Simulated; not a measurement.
# Mn4O4, r2SCAN with spin-orbit coupling: a self-consistent calculation at fixed positions

Program: an electronic-structure code (development build), plane waves with its own PAW datasets. The cell is a known structure type with other elements put in, at an estimated volume. It was generated, and needn't be a real material.

## Input

Lengths are in Å, energies in eV and positions fractional. Keys for the starting density, mixing and convergence are left out.

```yaml
crystal:
  lattice:
    - [2.388615, 1.743966, 0.0]
    - [4.77723, -3.487932, 0.0]
    - [0.888312, 0.0, -5.151374]
  atoms:
    - { symbol: Mn, position: [0.5, 0.0, 0.0], spin: 4.5, spin_axis: [0.16993, 0.0, -0.98546] }
    - { symbol: Mn, position: [0.5, 0.5, 0.0], spin: -4.5, spin_axis: [0.16993, 0.0, -0.98546] }
    - { symbol: Mn, position: [0.0, 0.25, 0.5], spin: 4.5, spin_axis: [0.16993, 0.0, -0.98546] }
    - { symbol: Mn, position: [0.0, 0.75, 0.5], spin: -4.5, spin_axis: [0.16993, 0.0, -0.98546] }
    - { symbol: O, position: [0.417, 0.2915, 0.75] }
    - { symbol: O, position: [0.417, 0.7915, 0.75] }
    - { symbol: O, position: [0.583, 0.2085, 0.25] }
    - { symbol: O, position: [0.583, 0.7085, 0.25] }
kpoints:
  mp_grid: { grid: [6, 3, 4], shift: [0.5, 0.0, 0.5] }
magnetization:
  noncollinear: true
  spin_orbit: true
scf:
  occupations: { method: fermi_dirac }
hamiltonian:
  pseudopotentials: { kind: paw_fr }
  xc: r2scan
basis:
  ecutwfc: 500
```

## Result

- Free energy: -17888.2377 eV per cell, -2236.0297 eV per atom (its zero depends on the PAW datasets)
- Energy extrapolated to zero smearing: -17888.1896 eV per cell
- Valence electrons: 84
- k-points at the start of the run: 36
- Spin: spinor wavefunctions
- Total spin moment of the cell: about (0.0, 0.0, 0.0) μB

Electrons near each atom are the smooth valence density's integral over a sphere (radii in Å: Mn 1.40, O 0.95). The spheres may overlap, only waves up to 11 Å⁻¹ are summed, and the values aren't ionic charges. The spin moments are the program's own, under a smooth weight round each atom that overlaps its neighbours', so an atom can show some of a neighbour's spin and they needn't add up to the total.

| Atom | Electrons | Spin moment (x, y, z), μB |
|---|---|---|
| Mn 1 | 14.73 | 0.65, 0.00, -3.75 |
| Mn 2 | 14.73 | -0.65, 0.00, 3.75 |
| Mn 3 | 14.70 | 0.67, 0.00, -3.89 |
| Mn 4 | 14.70 | -0.67, 0.00, 3.89 |
| O 5 | 5.81 | 0.06, 0.00, -0.35 |
| O 6 | 5.81 | -0.06, 0.00, 0.35 |
| O 7 | 5.81 | 0.07, 0.00, -0.38 |
| O 8 | 5.81 | -0.07, 0.00, 0.38 |

Long-wave Fourier components of the smooth valence density, as its integral over the cell times exp(-iG·r), in electrons:

| h k l | d, Å | Re | Im |
|---|---|---|---|
| 0 0 1 | 5.151 | 0.07 | 0.00 |
| 0 2 0 | 2.803 | -15.0 | 0.01 |
| 1 0 0 | 2.803 | -15.0 | 0.01 |
| 0 0 2 | 2.576 | 21.4 | 0.00 |
| 0 2 1 | 2.574 | 29.6 | 0.03 |
| 1 0 1 | 2.574 | -29.4 | 0.00 |
| 1 0 -1 | 2.364 | -42.6 | 0.00 |
| 0 2 -1 | 2.364 | 42.8 | 0.01 |
| 1 2 0 | 2.354 | -20.2 | 0.00 |
| 0 2 2 | 2.000 | 10.6 | 0.01 |
| 1 0 2 | 2.000 | 10.6 | 0.00 |
| 1 2 2 | 1.906 | -40.3 | 0.00 |
| 0 2 -2 | 1.808 | 9.07 | 0.00 |
| 1 0 -2 | 1.808 | 9.04 | 0.00 |

A later search on this cell and these settings reached a state 46 meV per atom lower, so the state above isn't the ground state.
